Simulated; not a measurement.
# CrO3K, r2SCAN +U: a self-consistent calculation at fixed positions

Program: an electronic-structure code (development build), plane waves with its own PAW datasets. The cell is a known structure type with other elements put in, at an estimated volume. It was generated, and needn't be a real material.

## Input

Lengths are in Å, energies in eV and positions fractional. Keys for the starting density, mixing and convergence are left out.

```yaml
crystal:
  lattice:
    - [3.75013692, 0.0, 0.0]
    - [0.0, 3.75013692, 0.0]
    - [0.0, 0.0, 3.75013692]
  atoms:
    - { symbol: Cr, position: [0.0, 0.0, 0.0], spin: 1.0 }
    - { symbol: O, position: [0.5, 0.0, 0.0] }
    - { symbol: O, position: [0.0, 0.5, 0.0] }
    - { symbol: O, position: [0.0, 0.0, 0.5] }
    - { symbol: K, position: [0.5, 0.5, 0.5] }
kpoints:
  mp_grid: { grid: [5, 5, 5], shift: [0.0, 0.0, 0.0] }
magnetization:
  spin_polarized: true
scf:
  occupations: { method: gaussian, width: 0.0248 }
hamiltonian:
  pseudopotentials: { kind: paw }
  xc: r2scan
  hubbard:
    projectors: all-electron-ortho-atomic
    sites: [{ species: Cr, l: d, u_eff: 1.89 }]
basis:
  ecutwfc: 500
```

## Result

- Free energy: -6630.1337 eV per cell, -1326.0267 eV per atom (its zero depends on the PAW datasets)
- Energy extrapolated to zero smearing: -6630.1334 eV per cell
- Valence electrons: 41
- k-points at the start of the run: 10
- Spin: collinear
- Total spin moment of the cell: about 1.0 μB

Electrons near each atom are the smooth valence density's integral over a sphere (radii in Å: Cr 1.40, O 0.95, K 1.40). The spheres may overlap, only waves up to 11 Å⁻¹ are summed, and the values aren't ionic charges. The spin moments are the program's own, from other spheres that don't overlap.

| Atom | Electrons | Spin moment, μB |
|---|---|---|
| Cr 1 | 14.92 | 1.42 |
| O 2 | 5.72 | -0.21 |
| O 3 | 5.72 | -0.21 |
| O 4 | 5.72 | -0.21 |
| K 5 | 8.02 | -0.01 |

Eigenvalues of the Hubbard occupation matrices (spin up; spin down):

- Cr 1 3d: 0.41 0.41 0.74 0.74 0.74; 0.20 0.20 0.20 0.34 0.34

Long-wave Fourier components of the smooth valence density, as its integral over the cell times exp(-iG·r), in electrons:

| h k l | d, Å | Re | Im |
|---|---|---|---|
| 0 0 1 | 3.750 | 9.27 | 0.00 |
| 0 1 0 | 3.750 | 9.27 | 0.00 |
| 1 0 0 | 3.750 | 9.27 | 0.00 |
| 0 1 1 | 2.652 | 8.72 | 0.00 |
| 0 1 -1 | 2.652 | 8.72 | 0.00 |
| 1 0 1 | 2.652 | 8.72 | 0.00 |
| 1 0 -1 | 2.652 | 8.72 | 0.00 |
| 1 1 0 | 2.652 | 8.72 | 0.00 |
| 1 -1 0 | 2.652 | 8.72 | 0.00 |
| 1 1 1 | 2.165 | -6.39 | 0.00 |
| 1 1 -1 | 2.165 | -6.39 | 0.00 |
| 1 -1 1 | 2.165 | -6.39 | 0.00 |
| 1 -1 -1 | 2.165 | -6.39 | 0.00 |
| 0 0 2 | 1.875 | 16.9 | 0.00 |

This state isn't known to be the ground state.
